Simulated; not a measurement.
# NbF6Cs2, PBE with spin-orbit coupling: a self-consistent calculation at fixed positions

Program: an electronic-structure code (development build), plane waves with its own PAW datasets. The cell is strained, with displaced atoms. It was generated, and needn't be a real material.

## Input

Lengths are in Å, energies in eV and positions fractional. Keys for the starting density, mixing and convergence are left out.

```yaml
crystal:
  lattice:
    - [3.148194, 5.384197, 0.036934]
    - [-3.144259, 5.381925, 0.046351]
    - [-0.007398, 0.037777, 4.946608]
  atoms:
    - { symbol: Nb, position: [0.005929, 0.991556, 0.004444] }
    - { symbol: F, position: [0.150803, 0.722766, 0.200841] }
    - { symbol: F, position: [0.137625, 0.143495, 0.181629] }
    - { symbol: F, position: [0.708975, 0.147822, 0.184091] }
    - { symbol: F, position: [0.875064, 0.271398, 0.809302] }
    - { symbol: F, position: [0.28577, 0.852883, 0.784784] }
    - { symbol: F, position: [0.880834, 0.85447, 0.817521] }
    - { symbol: Cs, position: [0.329662, 0.340232, 0.679235] }
    - { symbol: Cs, position: [0.669851, 0.677019, 0.293589] }
kpoints:
  mp_grid: { grid: [4, 4, 4], shift: [0.0, 0.0, 0.5] }
magnetization:
  noncollinear: true
  spin_orbit: true
scf:
  occupations: { method: fermi_dirac }
hamiltonian:
  pseudopotentials: { kind: paw_fr }
  xc: pbe
basis:
  ecutwfc: 420
```

## Result

- Free energy: -20759.2622 eV per cell, -2306.5847 eV per atom (its zero depends on the PAW datasets)
- Energy extrapolated to zero smearing: -20759.1605 eV per cell
- Valence electrons: 73
- k-points at the start of the run: 32
- Spin: spinor wavefunctions, with every site's spin moment under 0.01 μB

Electrons near each atom are the smooth valence density's integral over a sphere (radii in Å: Nb 1.40, F 0.96, Cs 1.40). The spheres may overlap, only waves up to 11 Å⁻¹ are summed, and the values aren't ionic charges.

| Atom | Electrons |
|---|---|
| Nb 1 | 14.45 |
| F 2 | 6.88 |
| F 3 | 6.86 |
| F 4 | 6.82 |
| F 5 | 6.85 |
| F 6 | 6.80 |
| F 7 | 6.92 |
| Cs 8 | 6.70 |
| Cs 9 | 6.70 |

Long-wave Fourier components of the smooth valence density, as its integral over the cell times exp(-iG·r), in electrons:

| h k l | d, Å | Re | Im |
|---|---|---|---|
| 1 0 0 | 5.434 | 18.6 | -1.67 |
| 0 1 0 | 5.431 | 18.1 | 0.81 |
| 1 1 0 | 5.383 | 18.7 | 0.11 |
| 0 0 1 | 4.946 | 19.4 | -0.33 |
| 0 1 1 | 3.676 | 14.5 | -0.43 |
| 1 1 1 | 3.670 | 13.8 | 0.51 |
| 1 0 1 | 3.667 | 16.0 | 2.29 |
| 1 0 -1 | 3.648 | 13.1 | 0.13 |
| 0 1 -1 | 3.638 | 13.9 | -0.27 |
| 1 1 -1 | 3.614 | 13.5 | -0.61 |
| 1 -1 0 | 3.146 | 4.88 | -0.23 |
| 2 1 0 | 3.118 | 5.36 | -1.43 |
| 1 2 0 | 3.116 | 5.43 | 0.79 |
| 2 0 0 | 2.717 | -7.83 | -0.44 |

A later search on this cell and these settings reached a state 9.7 meV per atom lower, so the state above isn't the ground state.
